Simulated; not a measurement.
# NdP2Ni2, PBE +U: a self-consistent calculation at fixed positions

Program: an electronic-structure code (development build), plane waves with its own PAW datasets. The cell matches entry 1540175 of the Crystallography Open Database, at 0.987 times its volume per atom.

## Input

Lengths are in Å, energies in eV and positions fractional. Keys for the starting density, mixing and convergence are left out.

```yaml
crystal:
  lattice:
    - [-1.96225709, 1.96225709, 4.70951656]
    - [1.96225709, -1.96225709, 4.70951656]
    - [1.96225709, 1.96225709, -4.70951656]
  atoms:
    - { symbol: Nd, position: [0.0, 0.0, 0.0], spin: 3.0 }
    - { symbol: P, position: [0.375, 0.375, 0.0] }
    - { symbol: P, position: [0.625, 0.625, 0.0] }
    - { symbol: Ni, position: [0.75, 0.25, 0.5], spin: 2.0 }
    - { symbol: Ni, position: [0.25, 0.75, 0.5], spin: 2.0 }
kpoints:
  mp_grid: { grid: [5, 5, 6], shift: [0.0, 0.0, 0.0] }
magnetization:
  spin_polarized: true
scf:
  occupations: { method: fermi_dirac, width: 0.0441 }
hamiltonian:
  pseudopotentials: { kind: paw }
  xc: pbe
  hubbard:
    projectors: all-electron-ortho-atomic
    sites:
      - { species: Nd, l: f, u_eff: 6.53 }
      - { species: Ni, l: d, u_eff: 5.38 }
basis:
  ecutwfc: 420
```

## Result

- Free energy: -20521.1591 eV per cell, -4104.2318 eV per atom (its zero depends on the PAW datasets)
- Energy extrapolated to zero smearing: -20521.1552 eV per cell
- Valence electrons: 60
- k-points at the start of the run: 48
- Spin: collinear
- Total spin moment of the cell: about 3.0 μB

Electrons near each atom are the smooth valence density's integral over a sphere (radii in Å: Nd 1.40, P 1.39, Ni 1.38). The spheres may overlap, only waves up to 11 Å⁻¹ are summed, and the values aren't ionic charges. The spin moments are the program's own, from other spheres that don't overlap.

| Atom | Electrons | Spin moment, μB |
|---|---|---|
| Nd 1 | 11.57 | 3.00 |
| P 2 | 4.95 | -0.01 |
| P 3 | 4.95 | -0.01 |
| Ni 4 | 18.22 | -0.02 |
| Ni 5 | 18.22 | -0.02 |

Long-wave Fourier components of the smooth valence density, as its integral over the cell times exp(-iG·r), in electrons:

| h k l | d, Å | Re | Im |
|---|---|---|---|
| 1 1 -1 | 4.710 | -22.1 | 0.00 |
| 0 1 0 | 3.623 | 4.53 | 0.00 |
| 0 1 -1 | 3.623 | 4.53 | 0.00 |
| 1 0 0 | 3.623 | 4.53 | 0.00 |
| 1 0 -1 | 3.623 | 4.53 | 0.00 |
| 0 0 1 | 2.775 | -17.7 | 0.00 |
| 1 -1 0 | 2.775 | -17.7 | 0.00 |
| 1 2 -2 | 2.452 | 6.19 | 0.00 |
| 1 2 -1 | 2.452 | 6.18 | 0.00 |
| 2 1 -2 | 2.452 | 6.19 | 0.00 |
| 2 1 -1 | 2.452 | 6.18 | 0.00 |
| 0 2 -1 | 2.391 | 28.7 | 0.00 |
| 1 1 0 | 2.391 | 28.7 | 0.00 |
| 1 1 -2 | 2.391 | 28.7 | 0.00 |

This state isn't known to be the ground state. An open f shell has many self-consistent states, and a run often ends in a higher one.
